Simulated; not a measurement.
# H2KGa2, r2SCAN: a self-consistent calculation at fixed positions

Program: an electronic-structure code (development build), plane waves with its own PAW datasets. The cell is a known structure type with other elements put in, then strained and with its atoms displaced. It was generated, and needn't be a real material.

## Input

Lengths are in Å, energies in eV and positions fractional. Keys for the starting density, mixing and convergence are left out.

```yaml
crystal:
  lattice:
    - [2.332276, 3.911121, -0.026926]
    - [-2.28347, 3.882943, -0.017592]
    - [-0.010097, -0.027805, 4.904359]
  atoms:
    - { symbol: H, position: [0.351227, 0.358601, 0.110447] }
    - { symbol: H, position: [0.67541, 0.652643, 0.872016] }
    - { symbol: K, position: [0.004156, 0.034877, 0.960898] }
    - { symbol: Ga, position: [0.386078, 0.298116, 0.470598] }
    - { symbol: Ga, position: [0.739316, 0.648673, 0.500723] }
kpoints:
  mp_grid: { grid: [5, 5, 4], shift: [0.5, 0.5, 0.0] }
magnetization:
  spin_polarized: false
scf:
  occupations: { method: fermi_dirac }
  lower_state_search: "off"
hamiltonian:
  pseudopotentials: { kind: paw }
  xc: r2scan
basis:
  ecutwfc: 500
```

## Result

- Free energy: -9154.8491 eV per cell, -1830.9698 eV per atom (its zero depends on the PAW datasets)
- Energy extrapolated to zero smearing: -9154.8159 eV per cell
- Valence electrons: 37
- k-points at the start of the run: 51
- Spin: not polarised

Electrons near each atom are the smooth valence density's integral over a sphere (radii in Å: H 0.66, K 1.40, Ga 1.40). The spheres may overlap, only waves up to 11 Å⁻¹ are summed, and the values aren't ionic charges.

| Atom | Electrons |
|---|---|
| H 1 | 0.64 |
| H 2 | 0.63 |
| K 3 | 7.87 |
| Ga 4 | 11.96 |
| Ga 5 | 11.93 |

Long-wave Fourier components of the smooth valence density, as its integral over the cell times exp(-iG·r), in electrons:

| h k l | d, Å | Re | Im |
|---|---|---|---|
| 0 0 1 | 4.904 | -13.9 | -0.21 |
| 1 0 0 | 3.993 | -3.22 | 3.46 |
| 0 1 0 | 3.950 | -4.23 | -2.88 |
| 1 1 0 | 3.897 | -6.66 | 1.35 |
| 1 0 -1 | 3.111 | 13.9 | -5.97 |
| 1 0 1 | 3.082 | 9.84 | -0.82 |
| 0 1 -1 | 3.080 | 14.5 | -1.55 |
| 0 1 1 | 3.073 | 10.1 | 1.84 |
| 1 1 -1 | 3.068 | 12.2 | -5.16 |
| 1 1 1 | 3.034 | 17.8 | -1.71 |
| 0 0 2 | 2.452 | 19.2 | 4.74 |
| 1 -1 0 | 2.308 | 17.7 | -7.50 |
| 2 1 0 | 2.276 | 16.8 | -9.94 |
| 1 2 0 | 2.252 | 19.2 | -2.65 |

This state isn't known to be the ground state.
